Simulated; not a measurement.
# Y2As2O8, r2SCAN with spin-orbit coupling: a self-consistent calculation at fixed positions

Program: an electronic-structure code (development build), plane waves with its own PAW datasets. The cell matches entry 1010919 of the Crystallography Open Database, at 1.046 times its volume per atom.

## Input

Lengths are in Å, energies in eV and positions fractional. Keys for the starting density, mixing and convergence are left out.

```yaml
crystal:
  lattice:
    - [-3.497533, 3.497533, 3.182298]
    - [3.497533, -3.497533, 3.182298]
    - [3.497533, 3.497533, -3.182298]
  atoms:
    - { symbol: "Y", position: [0.0, 0.0, 0.0] }
    - { symbol: "Y", position: [0.75, 0.25, 0.5] }
    - { symbol: As, position: [0.5, 0.5, 0.0] }
    - { symbol: As, position: [0.25, 0.75, 0.5] }
    - { symbol: O, position: [0.477, 0.301, 0.176] }
    - { symbol: O, position: [0.051, 0.375, 0.324] }
    - { symbol: O, position: [0.125, 0.301, 0.824] }
    - { symbol: O, position: [0.051, 0.727, 0.676] }
    - { symbol: O, position: [0.273, 0.949, 0.324] }
    - { symbol: O, position: [0.699, 0.523, 0.824] }
    - { symbol: O, position: [0.625, 0.949, 0.676] }
    - { symbol: O, position: [0.699, 0.875, 0.176] }
kpoints:
  mp_grid: { grid: [4, 4, 4], shift: [0.0, 0.0, 0.0] }
magnetization:
  noncollinear: true
  spin_orbit: true
scf:
  occupations: { method: methfessel_paxton, width: 0.0183 }
hamiltonian:
  pseudopotentials: { kind: paw_fr }
  xc: r2scan
basis:
  ecutwfc: 500
```

## Result

- Free energy: -21990.6913 eV per cell, -1832.5576 eV per atom (its zero depends on the PAW datasets)
- Energy extrapolated to zero smearing: -21990.6913 eV per cell
- Valence electrons: 100
- k-points at the start of the run: 13
- Spin: spinor wavefunctions, with every site's spin moment under 0.01 μB

Electrons near each atom are the smooth valence density's integral over a sphere (radii in Å: Y 1.40, As 1.40, O 0.95). The spheres may overlap, only waves up to 11 Å⁻¹ are summed, and the values aren't ionic charges.

| Atom | Electrons |
|---|---|
| Y 1 | 9.06 |
| Y 2 | 9.06 |
| As 3 | 15.81 |
| As 4 | 15.81 |
| O 5 | 5.79 |
| O 6 | 5.79 |
| O 7 | 5.79 |
| O 8 | 5.79 |
| O 9 | 5.79 |
| O 10 | 5.79 |
| O 11 | 5.79 |
| O 12 | 5.79 |

Long-wave Fourier components of the smooth valence density, as its integral over the cell times exp(-iG·r), in electrons:

| h k l | d, Å | Re | Im |
|---|---|---|---|
| 1 0 -1 | 4.708 | -3.69 | 3.69 |
| 0 1 0 | 4.708 | -3.69 | 3.69 |
| 0 1 -1 | 4.708 | -3.69 | -3.69 |
| 1 0 0 | 4.708 | -3.69 | -3.69 |
| 1 -1 1 | 3.498 | 41.4 | 0.00 |
| 1 -1 -1 | 3.498 | 41.4 | 0.00 |
| 0 1 1 | 2.808 | -12.6 | -12.6 |
| 0 1 -2 | 2.808 | -12.6 | 12.6 |
| 1 0 1 | 2.808 | -12.6 | 12.6 |
| 1 0 -2 | 2.808 | -12.6 | -12.6 |
| 1 -2 0 | 2.808 | -12.6 | 12.6 |
| 1 -2 1 | 2.808 | -12.6 | -12.6 |
| 2 -1 0 | 2.808 | -12.6 | 12.6 |
| 2 -1 -1 | 2.808 | -12.6 | -12.6 |

This state isn't known to be the ground state.
